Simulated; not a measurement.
# SiTe2O8Cs, a composed functional: a self-consistent calculation at fixed positions

Program: an electronic-structure code (development build), plane waves with its own PAW datasets. The cell is a known structure type with other elements put in, at an estimated volume, with no exact symmetry. It was generated, and needn't be a real material.

## Input

Lengths are in Å, energies in eV and positions fractional. Keys for the starting density, mixing and convergence are left out.

```yaml
crystal:
  lattice:
    - [5.20112391, -0.00067521, 0.00249029]
    - [-2.60114657, 4.50028796, 0.00012856]
    - [0.00476192, 0.0030339, 9.94561805]
  atoms:
    - { symbol: Si, position: [0.972944, 0.98636, 0.468176] }
    - { symbol: Te, position: [0.347653, 0.688166, 0.677878] }
    - { symbol: Te, position: [0.700596, 0.345942, 0.291564] }
    - { symbol: O, position: [0.337061, 0.690399, 0.856583] }
    - { symbol: O, position: [0.651012, 0.343981, 0.136795] }
    - { symbol: O, position: [0.347474, 0.019173, 0.370309] }
    - { symbol: O, position: [0.928238, 0.28182, 0.36292] }
    - { symbol: O, position: [0.682797, 0.631801, 0.381179] }
    - { symbol: O, position: [0.686767, 0.97098, 0.614996] }
    - { symbol: O, position: [0.042716, 0.719565, 0.620829] }
    - { symbol: O, position: [0.309798, 0.317709, 0.604721] }
    - { symbol: Cs, position: [0.024643, 0.008532, 0.024186] }
kpoints:
  mp_grid: { grid: [4, 4, 2], shift: [0.0, 0.0, 0.0] }
magnetization:
  spin_polarized: false
scf:
  occupations: { method: fermi_dirac }
  lower_state_search: "off"
hamiltonian:
  pseudopotentials: { kind: paw }
  xc: { exchange: { slater: 0.4, pbe: 0.6 }, correlation: pbe }
basis:
  ecutwfc: 420
```

## Result

- Free energy: -24450.4921 eV per cell, -2037.5410 eV per atom (its zero depends on the PAW datasets)
- Energy extrapolated to zero smearing: -24450.4665 eV per cell
- Valence electrons: 93
- k-points at the start of the run: 20
- Spin: not polarised

Electrons near each atom are the smooth valence density's integral over a sphere (radii in Å: Si 1.40, Te 1.40, O 0.95, Cs 1.40). The spheres may overlap, only waves up to 11 Å⁻¹ are summed, and the values aren't ionic charges.

| Atom | Electrons |
|---|---|
| Si 1 | 3.40 |
| Te 2 | 15.64 |
| Te 3 | 17.37 |
| O 4 | 5.69 |
| O 5 | 6.04 |
| O 6 | 5.62 |
| O 7 | 6.11 |
| O 8 | 5.80 |
| O 9 | 5.77 |
| O 10 | 5.73 |
| O 11 | 5.54 |
| Cs 12 | 6.67 |

Long-wave Fourier components of the smooth valence density, as its integral over the cell times exp(-iG·r), in electrons:

| h k l | d, Å | Re | Im |
|---|---|---|---|
| 0 0 1 | 9.946 | -24.0 | -3.76 |
| 0 0 2 | 4.973 | -11.3 | -4.39 |
| 1 -1 0 | 4.504 | -10.5 | -2.07 |
| 1 0 0 | 4.503 | -8.69 | 2.15 |
| 0 1 0 | 4.500 | -6.35 | 1.01 |
| 1 0 1 | 4.104 | 31.0 | -2.78 |
| 1 -1 1 | 4.104 | -23.0 | -1.31 |
| 1 -1 -1 | 4.102 | 28.7 | -2.75 |
| 0 1 1 | 4.101 | -26.6 | 0.66 |
| 1 0 -1 | 4.100 | -24.8 | 1.79 |
| 0 1 -1 | 4.099 | 30.3 | -4.79 |
| 1 0 2 | 3.340 | 3.38 | -2.43 |
| 1 -1 2 | 3.339 | 20.3 | -1.56 |
| 0 1 2 | 3.338 | 17.8 | 0.31 |

This state isn't known to be the ground state.
